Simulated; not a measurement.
# Cd4In8S16, PBE: a self-consistent calculation at fixed positions

Program: an electronic-structure code (development build), plane waves with its own PAW datasets. The cell is a slab in vacuum. It was generated, and needn't be a real material.

## Input

Lengths are in Å, energies in eV and positions fractional. Keys for the starting density, mixing and convergence are left out.

```yaml
crystal:
  lattice:
    - [7.732288, 0.0, 0.0]
    - [3.842498, 6.712429, 0.0]
    - [0.0, 0.0, 28.2550906]
  atoms:
    - { symbol: Cd, position: [0.078772, 0.09573, 0.33355259] }
    - { symbol: Cd, position: [0.418857, 0.423786, 0.55549738] }
    - { symbol: Cd, position: [0.394852, 0.440044, 0.39097694] }
    - { symbol: Cd, position: [0.737116, 0.774042, 0.61055637] }
    - { symbol: In, position: [0.92469, 0.937451, 0.4747722] }
    - { symbol: In, position: [0.2325, 0.272619, 0.69916925] }
    - { symbol: In, position: [0.763273, 0.764379, 0.36184659] }
    - { symbol: In, position: [0.071215, 0.110869, 0.58507258] }
    - { symbol: In, position: [0.913093, 0.437704, 0.47429465] }
    - { symbol: In, position: [0.245884, 0.764823, 0.69569048] }
    - { symbol: In, position: [0.42149, 0.918889, 0.47555606] }
    - { symbol: In, position: [0.742412, 0.25937, 0.69861169] }
    - { symbol: S, position: [0.587902, 0.61099, 0.42113552] }
    - { symbol: S, position: [0.928745, 0.939263, 0.64543707] }
    - { symbol: S, position: [0.06804, 0.108372, 0.42328578] }
    - { symbol: S, position: [0.416149, 0.42427, 0.64680776] }
    - { symbol: S, position: [0.611279, 0.062599, 0.42143754] }
    - { symbol: S, position: [0.916923, 0.417433, 0.64469107] }
    - { symbol: S, position: [0.439459, 0.908167, 0.30810925] }
    - { symbol: S, position: [0.758306, 0.26665, 0.52555649] }
    - { symbol: S, position: [0.405946, 0.426296, 0.30083075] }
    - { symbol: S, position: [0.754223, 0.759724, 0.52625776] }
    - { symbol: S, position: [0.911446, 0.901666, 0.30839061] }
    - { symbol: S, position: [0.235804, 0.244581, 0.52635843] }
    - { symbol: S, position: [0.054025, 0.608247, 0.42284093] }
    - { symbol: S, position: [0.385129, 0.950673, 0.64520992] }
    - { symbol: S, position: [0.902816, 0.447745, 0.30437922] }
    - { symbol: S, position: [0.2371, 0.779665, 0.52872551] }
kpoints:
  mp_grid: { grid: [3, 3, 1], shift: [0.5, 0.5, 0.0] }
magnetization:
  spin_polarized: false
scf:
  occupations: { method: methfessel_paxton, width: 0.0197 }
  lower_state_search: "off"
hamiltonian:
  pseudopotentials: { kind: paw }
  xc: pbe
efield:
  axis: 3
  dipole_correction: true
basis:
  ecutwfc: 420
```

## Result

- Free energy: -92239.5635 eV per cell, -3294.2701 eV per atom (its zero depends on the PAW datasets)
- Energy extrapolated to zero smearing: -92239.5635 eV per cell
- Valence electrons: 280
- k-points at the start of the run: 5
- Spin: not polarised

Electrons near each atom are the smooth valence density's integral over a sphere (radii in Å: Cd 1.40, In 1.40, S 1.32). The spheres may overlap, only waves up to 11 Å⁻¹ are summed, and the values aren't ionic charges.

| Atom | Electrons |
|---|---|
| Cd 1 | 18.76 |
| Cd 2 | 18.77 |
| Cd 3 | 18.71 |
| Cd 4 | 18.77 |
| In 5 | 11.41 |
| In 6 | 11.34 |
| In 7 | 11.44 |
| In 8 | 11.33 |
| In 9 | 11.43 |
| In 10 | 11.36 |
| In 11 | 11.36 |
| In 12 | 11.34 |
| S 13 | 5.30 |
| S 14 | 5.32 |
| S 15 | 5.33 |
| S 16 | 5.29 |
| S 17 | 5.30 |
| S 18 | 5.31 |
| S 19 | 5.00 |
| S 20 | 5.37 |
| S 21 | 4.84 |
| S 22 | 5.38 |
| S 23 | 5.10 |
| S 24 | 5.35 |
| S 25 | 5.39 |
| S 26 | 5.31 |
| S 27 | 5.01 |
| S 28 | 5.34 |

Long-wave Fourier components of the smooth valence density, as its integral over the cell times exp(-iG·r), in electrons:

| h k l | d, Å | Re | Im |
|---|---|---|---|
| 0 0 1 | 28.255 | -196 | 6.23 |
| 0 0 2 | 14.127 | 33.7 | -1.64 |
| 0 0 3 | 9.418 | 54.0 | -6.25 |
| 0 0 4 | 7.064 | -26.4 | 3.41 |
| 0 1 0 | 6.712 | 4.42 | -7.43 |
| 1 0 0 | 6.711 | 9.04 | -7.82 |
| 1 1 0 | 6.690 | 7.14 | -4.92 |
| 0 1 1 | 6.531 | 4.62 | -3.56 |
| 0 1 -1 | 6.531 | -6.31 | 3.98 |
| 1 0 1 | 6.529 | -0.48 | -5.67 |
| 1 0 -1 | 6.529 | -5.49 | 7.30 |
| 1 1 1 | 6.510 | -4.05 | 4.56 |
| 1 1 -1 | 6.510 | 2.02 | -3.23 |
| 0 1 2 | 6.063 | -7.13 | 10.2 |

This state isn't known to be the ground state.
